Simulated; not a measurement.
# Sc3CoC4, a composed functional: a self-consistent calculation at fixed positions

Program: an electronic-structure code (development build), plane waves with its own PAW datasets. The cell is a slab in vacuum. It was generated, and needn't be a real material.

## Input

Lengths are in Å, energies in eV and positions fractional. Keys for the starting density, mixing and convergence are left out.

```yaml
crystal:
  lattice:
    - [3.407541, 0.0, 0.0]
    - [1.646361, 6.505215, 0.0]
    - [0.0, 0.0, 13.713075]
  atoms:
    - { symbol: Sc, position: [0.460808, 0.024892, 0.043099] }
    - { symbol: Sc, position: [0.545284, 0.838303, 0.263952] }
    - { symbol: Sc, position: [0.278532, 0.47258, 0.140519] }
    - { symbol: Co, position: [0.849121, 0.182949, 0.199752] }
    - { symbol: C, position: [0.839034, 0.279915, 0.068652] }
    - { symbol: C, position: [0.729335, 0.467804, 0.258852] }
    - { symbol: C, position: [0.05692, 0.792255, 0.035486] }
    - { symbol: C, position: [0.020095, 0.869674, 0.147844] }
kpoints:
  mp_grid: { grid: [5, 3, 1], shift: [0.5, 0.5, 0.0] }
magnetization:
  spin_polarized: true
scf:
  occupations: { method: fermi_dirac, width: 0.0124 }
hamiltonian:
  pseudopotentials: { kind: paw }
  xc: { exchange: rpbe, correlation: vwn5 }
basis:
  ecutwfc: 420
```

## Result

- Free energy: -12673.6037 eV per cell, -1584.2005 eV per atom (its zero depends on the PAW datasets)
- Energy extrapolated to zero smearing: -12673.6021 eV per cell
- Valence electrons: 66
- k-points at the start of the run: 8
- Spin: collinear
- Total spin moment of the cell: about 1.4 μB

Electrons near each atom are the smooth valence density's integral over a sphere (radii in Å: Sc 1.40, Co 1.39, C 1.06). The spheres may overlap, only waves up to 11 Å⁻¹ are summed, and the values aren't ionic charges. The spin moments are the program's own, from other spheres that don't overlap.

| Atom | Electrons | Spin moment, μB |
|---|---|---|
| Sc 1 | 9.69 | 0.01 |
| Sc 2 | 9.54 | 0.03 |
| Sc 3 | 9.76 | 0.04 |
| Co 4 | 17.00 | 0.89 |
| C 5 | 3.68 | 0.16 |
| C 6 | 3.50 | -0.05 |
| C 7 | 3.67 | 0.05 |
| C 8 | 3.86 | 0.01 |

Long-wave Fourier components of the smooth valence density, as its integral over the cell times exp(-iG·r), in electrons:

| h k l | d, Å | Re | Im |
|---|---|---|---|
| 0 0 1 | 13.713 | 30.8 | -47.1 |
| 0 0 2 | 6.856 | -14.9 | -29.7 |
| 0 1 0 | 6.505 | 10.3 | -7.77 |
| 0 1 1 | 5.877 | -0.35 | -10.2 |
| 0 1 -1 | 5.877 | 13.3 | -0.95 |
| 0 1 2 | 4.719 | -7.68 | 2.02 |
| 0 1 -2 | 4.719 | 12.4 | 5.48 |
| 0 0 3 | 4.571 | -10.5 | 3.71 |
| 0 1 3 | 3.740 | 5.56 | 13.2 |
| 0 1 -3 | 3.740 | 6.09 | 9.76 |
| 0 0 4 | 3.428 | 9.39 | 2.99 |
| 1 0 0 | 3.303 | -0.45 | 7.88 |
| 1 1 0 | 3.289 | 7.57 | -1.37 |
| 0 2 0 | 3.253 | -1.43 | 2.33 |

This state isn't known to be the ground state.
